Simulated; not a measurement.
# Eu2Ti4, PBE: a self-consistent calculation at fixed positions

Program: an electronic-structure code (development build), plane waves with its own PAW datasets. The cell is a known structure type with other elements put in, at an estimated volume. It was generated, and needn't be a real material.

## Input

Lengths are in Å, energies in eV and positions fractional. Keys for the starting density, mixing and convergence are left out.

```yaml
crystal:
  lattice:
    - [0.0, 4.33418224, 4.33418224]
    - [4.33418224, 0.0, 4.33418224]
    - [4.33418224, 4.33418224, 0.0]
  atoms:
    - { symbol: Eu, position: [0.0, 0.0, 0.0], spin: 7.0 }
    - { symbol: Eu, position: [0.25, 0.25, 0.25], spin: -7.0 }
    - { symbol: Ti, position: [0.625, 0.625, 0.625], spin: 1.0 }
    - { symbol: Ti, position: [0.125, 0.625, 0.625], spin: -1.0 }
    - { symbol: Ti, position: [0.625, 0.625, 0.125], spin: 1.0 }
    - { symbol: Ti, position: [0.625, 0.125, 0.625], spin: -1.0 }
kpoints:
  mp_grid: { grid: [4, 4, 4], shift: [0.0, 0.0, 0.0] }
magnetization:
  spin_polarized: true
scf:
  occupations: { method: fermi_dirac, width: 0.062 }
hamiltonian:
  pseudopotentials: { kind: paw }
  xc: pbe
basis:
  ecutwfc: 420
```

## Result

- Free energy: -27528.9842 eV per cell, -4588.1640 eV per atom (its zero depends on the PAW datasets)
- Energy extrapolated to zero smearing: -27528.8885 eV per cell
- Valence electrons: 82
- k-points at the start of the run: 18
- Spin: collinear
- Total spin moment of the cell: about -23.4 μB

Electrons near each atom are the smooth valence density's integral over a sphere (radii in Å: Eu 1.40, Ti 1.40). The spheres may overlap, only waves up to 11 Å⁻¹ are summed, and the values aren't ionic charges. The spin moments are the program's own, from other spheres that don't overlap.

| Atom | Electrons | Spin moment, μB |
|---|---|---|
| Eu 1 | 14.77 | -7.05 |
| Eu 2 | 14.77 | -7.05 |
| Ti 3 | 10.62 | -1.54 |
| Ti 4 | 10.62 | -1.54 |
| Ti 5 | 10.62 | -1.54 |
| Ti 6 | 10.62 | -1.54 |

Long-wave Fourier components of the smooth valence density, as its integral over the cell times exp(-iG·r), in electrons:

| h k l | d, Å | Re | Im |
|---|---|---|---|
| 0 0 1 | 5.005 | -0.43 | 0.43 |
| 0 1 0 | 5.005 | -0.43 | 0.43 |
| 1 0 0 | 5.005 | -0.43 | 0.43 |
| 1 1 1 | 5.005 | -0.43 | -0.43 |
| 0 1 -1 | 3.065 | 19.8 | 0.00 |
| 1 0 -1 | 3.065 | 19.8 | 0.00 |
| 1 1 2 | 3.065 | 19.8 | 0.00 |
| 1 2 1 | 3.065 | 19.8 | 0.00 |
| 1 -1 0 | 3.065 | 19.8 | 0.00 |
| 2 1 1 | 3.065 | 19.8 | 0.00 |
| 0 1 2 | 2.614 | 17.6 | 17.6 |
| 0 2 1 | 2.614 | 17.6 | 17.6 |
| 1 0 2 | 2.614 | 17.6 | 17.6 |
| 1 1 -1 | 2.614 | 17.6 | -17.6 |

This state isn't known to be the ground state.
